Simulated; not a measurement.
# Li4Al4O8, PBE: a self-consistent calculation at fixed positions

Program: an electronic-structure code (development build), plane waves with its own PAW datasets. The cell matches entry 4002658 of the Crystallography Open Database, at 1.048 times its volume per atom.

## Input

Lengths are in Å, energies in eV and positions fractional. Keys for the starting density, mixing and convergence are left out.

```yaml
crystal:
  lattice:
    - [5.278454, 0.0, 0.0]
    - [0.0, 5.278454, 0.0]
    - [0.0, 0.0, 6.446489]
  atoms:
    - { symbol: Li, position: [0.8161, 0.8161, 0.0] }
    - { symbol: Li, position: [0.6839, 0.3161, 0.25] }
    - { symbol: Li, position: [0.1839, 0.1839, 0.5] }
    - { symbol: Li, position: [0.3161, 0.6839, 0.75] }
    - { symbol: Al, position: [0.1748, 0.1748, 0.0] }
    - { symbol: Al, position: [0.3252, 0.6748, 0.25] }
    - { symbol: Al, position: [0.8252, 0.8252, 0.5] }
    - { symbol: Al, position: [0.6748, 0.3252, 0.75] }
    - { symbol: O, position: [0.3403, 0.287, 0.7762] }
    - { symbol: O, position: [0.213, 0.8403, 0.0262] }
    - { symbol: O, position: [0.6597, 0.713, 0.2762] }
    - { symbol: O, position: [0.787, 0.1597, 0.5262] }
    - { symbol: O, position: [0.8403, 0.213, 0.9738] }
    - { symbol: O, position: [0.713, 0.6597, 0.7238] }
    - { symbol: O, position: [0.1597, 0.787, 0.4738] }
    - { symbol: O, position: [0.287, 0.3403, 0.2238] }
kpoints:
  mp_grid: { grid: [4, 4, 3], shift: [0.0, 0.0, 0.5] }
magnetization:
  spin_polarized: false
scf:
  occupations: { method: fermi_dirac }
  lower_state_search: "off"
hamiltonian:
  pseudopotentials: { kind: paw }
  xc: pbe
basis:
  ecutwfc: 420
```

## Result

- Free energy: -7531.8904 eV per cell, -470.7431 eV per atom (its zero depends on the PAW datasets)
- Energy extrapolated to zero smearing: -7531.8904 eV per cell
- Valence electrons: 72
- k-points at the start of the run: 12
- Spin: not polarised

Electrons near each atom are the smooth valence density's integral over a sphere (radii in Å: Li 1.40, Al 1.40, O 0.95). The spheres may overlap, only waves up to 11 Å⁻¹ are summed, and the values aren't ionic charges.

| Atom | Electrons |
|---|---|
| Li 1 | 3.19 |
| Li 2 | 3.19 |
| Li 3 | 3.19 |
| Li 4 | 3.19 |
| Al 5 | 4.15 |
| Al 6 | 4.15 |
| Al 7 | 4.15 |
| Al 8 | 4.15 |
| O 9 | 5.82 |
| O 10 | 5.82 |
| O 11 | 5.82 |
| O 12 | 5.82 |
| O 13 | 5.82 |
| O 14 | 5.82 |
| O 15 | 5.82 |
| O 16 | 5.82 |

Long-wave Fourier components of the smooth valence density, as its integral over the cell times exp(-iG·r), in electrons:

| h k l | d, Å | Re | Im |
|---|---|---|---|
| 0 1 1 | 4.084 | 2.45 | -2.45 |
| 0 1 -1 | 4.084 | -2.45 | -2.45 |
| 1 0 1 | 4.084 | -2.45 | -2.45 |
| 1 0 -1 | 4.084 | 2.45 | -2.45 |
| 1 1 0 | 3.732 | 7.16 | 0.00 |
| 1 -1 0 | 3.732 | 7.16 | 0.00 |
| 1 1 1 | 3.230 | 0.00 | -2.02 |
| 1 1 -1 | 3.230 | 0.00 | -2.02 |
| 1 -1 1 | 3.230 | 2.02 | 0.00 |
| 1 -1 -1 | 3.230 | -2.02 | 0.00 |
| 0 1 2 | 2.751 | 16.1 | 0.00 |
| 0 1 -2 | 2.751 | 16.1 | 0.00 |
| 1 0 2 | 2.751 | 16.1 | 0.00 |
| 1 0 -2 | 2.751 | 16.1 | 0.00 |

This state isn't known to be the ground state.
